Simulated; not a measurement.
# Be3B4, a composed functional: a self-consistent calculation at fixed positions

Program: an electronic-structure code (development build), plane waves with its own PAW datasets. The cell is a known structure type with other elements put in, then strained and with its atoms displaced. It was generated, and needn't be a real material.

## Input

Lengths are in Å, energies in eV and positions fractional. Keys for the starting density, mixing and convergence are left out.

```yaml
crystal:
  lattice:
    - [-0.039642, 2.806191, 0.034943]
    - [2.801532, -0.038631, -0.00828]
    - [1.399306, 1.308272, -5.8612]
  atoms:
    - { symbol: Be, position: [0.067417, 0.998478, 0.984469] }
    - { symbol: Be, position: [0.302184, 0.732244, 0.39843] }
    - { symbol: Be, position: [0.649947, 0.232119, 0.621246] }
    - { symbol: B, position: [0.402982, 0.435419, 0.134903] }
    - { symbol: B, position: [0.572284, 0.606797, 0.880527] }
    - { symbol: B, position: [0.133697, 0.652753, 0.740722] }
    - { symbol: B, position: [0.877893, 0.332674, 0.256471] }
kpoints:
  mp_grid: { grid: [7, 7, 3], shift: [0.5, 0.5, 0.0] }
magnetization:
  spin_polarized: false
scf:
  occupations: { method: gaussian, width: 0.1002 }
  lower_state_search: "off"
hamiltonian:
  pseudopotentials: { kind: paw }
  xc: { exchange: { pbe: 0.75, rpbe: 0.25 }, correlation: pbe }
basis:
  ecutwfc: 420
```

## Result

- Free energy: -901.3065 eV per cell, -128.7581 eV per atom (its zero depends on the PAW datasets)
- Energy extrapolated to zero smearing: -901.3037 eV per cell
- Valence electrons: 18
- k-points at the start of the run: 74
- Spin: not polarised

Electrons near each atom are the smooth valence density's integral over a sphere (radii in Å: Be 1.31, B 1.15). The spheres may overlap, only waves up to 11 Å⁻¹ are summed, and the values aren't ionic charges.

| Atom | Electrons |
|---|---|
| Be 1 | 2.96 |
| Be 2 | 2.51 |
| Be 3 | 2.56 |
| B 4 | 4.06 |
| B 5 | 4.01 |
| B 6 | 3.60 |
| B 7 | 3.57 |

Long-wave Fourier components of the smooth valence density, as its integral over the cell times exp(-iG·r), in electrons:

| h k l | d, Å | Re | Im |
|---|---|---|---|
| 0 0 1 | 5.873 | 2.42 | 0.12 |
| 0 0 2 | 2.937 | -2.13 | 0.03 |
| 1 0 0 | 2.744 | -0.47 | -0.59 |
| 0 1 1 | 2.728 | -3.55 | 0.46 |
| 0 1 0 | 2.721 | -3.23 | 0.26 |
| 1 0 1 | 2.713 | -0.52 | -0.32 |
| 1 0 -1 | 2.308 | -1.16 | -0.05 |
| 0 1 2 | 2.284 | -0.04 | 0.36 |
| 0 1 -1 | 2.272 | 1.05 | -0.01 |
| 1 0 2 | 2.253 | -1.66 | 0.01 |
| 1 -1 0 | 2.010 | -0.01 | 0.33 |
| 0 0 3 | 1.958 | -0.72 | 0.17 |
| 1 1 1 | 1.955 | 0.00 | -0.17 |
| 1 -1 -1 | 1.915 | 0.57 | 0.18 |

This state isn't known to be the ground state.
